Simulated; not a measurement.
# Mo2Ni2Si4, a composed functional: a self-consistent calculation at fixed positions

Program: an electronic-structure code (development build), plane waves with its own PAW datasets. The cell is a known structure type with other elements put in, then strained and with its atoms displaced. It was generated, and needn't be a real material.

## Input

Lengths are in Å, energies in eV and positions fractional. Keys for the starting density, mixing and convergence are left out.

```yaml
crystal:
  lattice:
    - [3.764931, -0.008575, -0.098658]
    - [1.900412, -7.885747, -0.124456]
    - [0.098398, -0.035801, -3.662271]
  atoms:
    - { symbol: Mo, position: [0.11198, 0.783667, 0.700749] }
    - { symbol: Mo, position: [0.897966, 0.212726, 0.278441] }
    - { symbol: Ni, position: [0.312762, 0.340171, 0.740067] }
    - { symbol: Ni, position: [0.696398, 0.649447, 0.261712] }
    - { symbol: Si, position: [0.507982, 0.084574, 0.715545] }
    - { symbol: Si, position: [0.502429, 0.919411, 0.213025] }
    - { symbol: Si, position: [0.761948, 0.514178, 0.76496] }
    - { symbol: Si, position: [0.230964, 0.525658, 0.252616] }
kpoints:
  mp_grid: { grid: [3, 1, 3], shift: [0, 0, 0] }
magnetization:
  spin_polarized: false
scf:
  occupations: { method: fermi_dirac, width: 0.144 }
hamiltonian:
  pseudopotentials: { kind: paw }
  xc:
    exchange: pbe
    correlation: pbe
    exx: { coeff: 0.17, omega: 0.177 }
basis:
  ecutwfc: 420
```

## Result

The hybrid ran on the mesh above. Its free energy and density were then corrected to a 5×3×5 mesh, by adding the change that a PBE run showed between the two meshes.

- Free energy: -24134.1986 eV per cell, -3016.7748 eV per atom (its zero depends on the PAW datasets)
- Valence electrons: 80
- k-points at the start of the run: 5
- Spin: not polarised

Electrons near each atom are the smooth valence density's integral over a sphere (radii in Å: Mo 1.40, Ni 1.38, Si 1.40). The spheres may overlap, only waves up to 11 Å⁻¹ are summed, and the values aren't ionic charges.

| Atom | Electrons |
|---|---|
| Mo 1 | 12.55 |
| Mo 2 | 12.44 |
| Ni 3 | 18.52 |
| Ni 4 | 18.99 |
| Si 5 | 4.09 |
| Si 6 | 3.87 |
| Si 7 | 4.20 |
| Si 8 | 4.22 |

Long-wave Fourier components of the smooth valence density, as its integral over the cell times exp(-iG·r), in electrons:

| h k l | d, Å | Re | Im |
|---|---|---|---|
| 0 1 0 | 7.880 | -14.6 | 0.18 |
| 0 2 0 | 3.940 | -23.0 | -2.16 |
| 1 1 0 | 3.661 | -5.70 | -0.16 |
| 0 0 1 | 3.658 | -6.40 | -0.25 |
| 1 0 0 | 3.655 | 0.76 | -0.04 |
| 0 1 1 | 3.342 | 9.17 | -0.32 |
| 0 1 -1 | 3.294 | -8.93 | -1.34 |
| 1 2 0 | 3.064 | 19.7 | 1.14 |
| 1 -1 0 | 3.053 | 17.7 | -1.41 |
| 0 2 1 | 2.707 | -24.8 | -1.40 |
| 1 1 1 | 2.663 | -30.1 | -0.84 |
| 0 2 -1 | 2.656 | 31.9 | 1.74 |
| 1 0 1 | 2.649 | 28.6 | -0.61 |
| 0 3 0 | 2.627 | 15.4 | 2.67 |

This state isn't known to be the ground state.
